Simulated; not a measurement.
# Sc6Sb2Be, PBE with spin-orbit coupling: a self-consistent calculation at fixed positions

Program: an electronic-structure code (development build), plane waves with its own PAW datasets. The cell is a known structure type with other elements put in, at an estimated volume. It was generated, and needn't be a real material.

## Input

Lengths are in Å, energies in eV and positions fractional. Keys for the starting density, mixing and convergence are left out.

```yaml
crystal:
  lattice:
    - [3.82922, 6.632398, 0.0]
    - [-3.82922, 6.632398, 0.0]
    - [0.0, 0.0, 3.974071]
  atoms:
    - { symbol: Sc, position: [0.234, 0.766, 0.0] }
    - { symbol: Sc, position: [0.766, 0.0, 0.0] }
    - { symbol: Sc, position: [0.0, 0.234, 0.0] }
    - { symbol: Sb, position: [0.3333, 0.3334, 0.0] }
    - { symbol: Sb, position: [0.6667, 0.6666, 0.0] }
    - { symbol: Sc, position: [0.605, 0.395, 0.5] }
    - { symbol: Sc, position: [0.395, 0.0, 0.5] }
    - { symbol: Sc, position: [0.0, 0.605, 0.5] }
    - { symbol: Be, position: [0.0, 0.0, 0.5] }
kpoints:
  mp_grid: { grid: [3, 3, 5], shift: [0.0, 0.0, 0.0] }
magnetization:
  noncollinear: true
  spin_orbit: true
scf:
  occupations: { method: gaussian, width: 0.0867 }
hamiltonian:
  pseudopotentials: { kind: paw_fr }
  xc: pbe
basis:
  ecutwfc: 420
```

## Result

- Free energy: -25886.2388 eV per cell, -2876.2488 eV per atom (its zero depends on the PAW datasets)
- Energy extrapolated to zero smearing: -25886.2030 eV per cell
- Valence electrons: 98
- k-points at the start of the run: 12
- Spin: spinor wavefunctions, with every site's spin moment under 0.01 μB

Electrons near each atom are the smooth valence density's integral over a sphere (radii in Å: Sc 1.40, Sb 1.40, Be 1.31). The spheres may overlap, only waves up to 11 Å⁻¹ are summed, and the values aren't ionic charges.

| Atom | Electrons |
|---|---|
| Sc 1 | 9.53 |
| Sc 2 | 9.53 |
| Sc 3 | 9.53 |
| Sb 4 | 13.29 |
| Sb 5 | 13.29 |
| Sc 6 | 9.44 |
| Sc 7 | 9.44 |
| Sc 8 | 9.44 |
| Be 9 | 1.87 |

Long-wave Fourier components of the smooth valence density, as its integral over the cell times exp(-iG·r), in electrons:

| h k l | d, Å | Re | Im |
|---|---|---|---|
| 0 1 0 | 6.632 | -5.59 | 0.00 |
| 1 0 0 | 6.632 | -5.57 | 0.00 |
| 1 1 0 | 6.632 | -5.57 | 0.00 |
| 0 0 1 | 3.974 | 20.6 | 0.00 |
| 1 -1 0 | 3.829 | 6.39 | -3.05 |
| 1 2 0 | 3.829 | 6.39 | -3.05 |
| 2 1 0 | 3.829 | 6.39 | 3.05 |
| 0 1 1 | 3.409 | 1.76 | 0.00 |
| 0 1 -1 | 3.409 | 1.76 | 0.00 |
| 1 0 1 | 3.409 | 1.77 | 0.00 |
| 1 0 -1 | 3.409 | 1.77 | 0.00 |
| 1 1 1 | 3.409 | 1.77 | 0.00 |
| 1 1 -1 | 3.409 | 1.77 | 0.00 |
| 0 2 0 | 3.316 | -5.20 | 0.00 |

A later search on this cell and these settings reached a state 6.2 meV per atom lower, so the state above isn't the ground state.
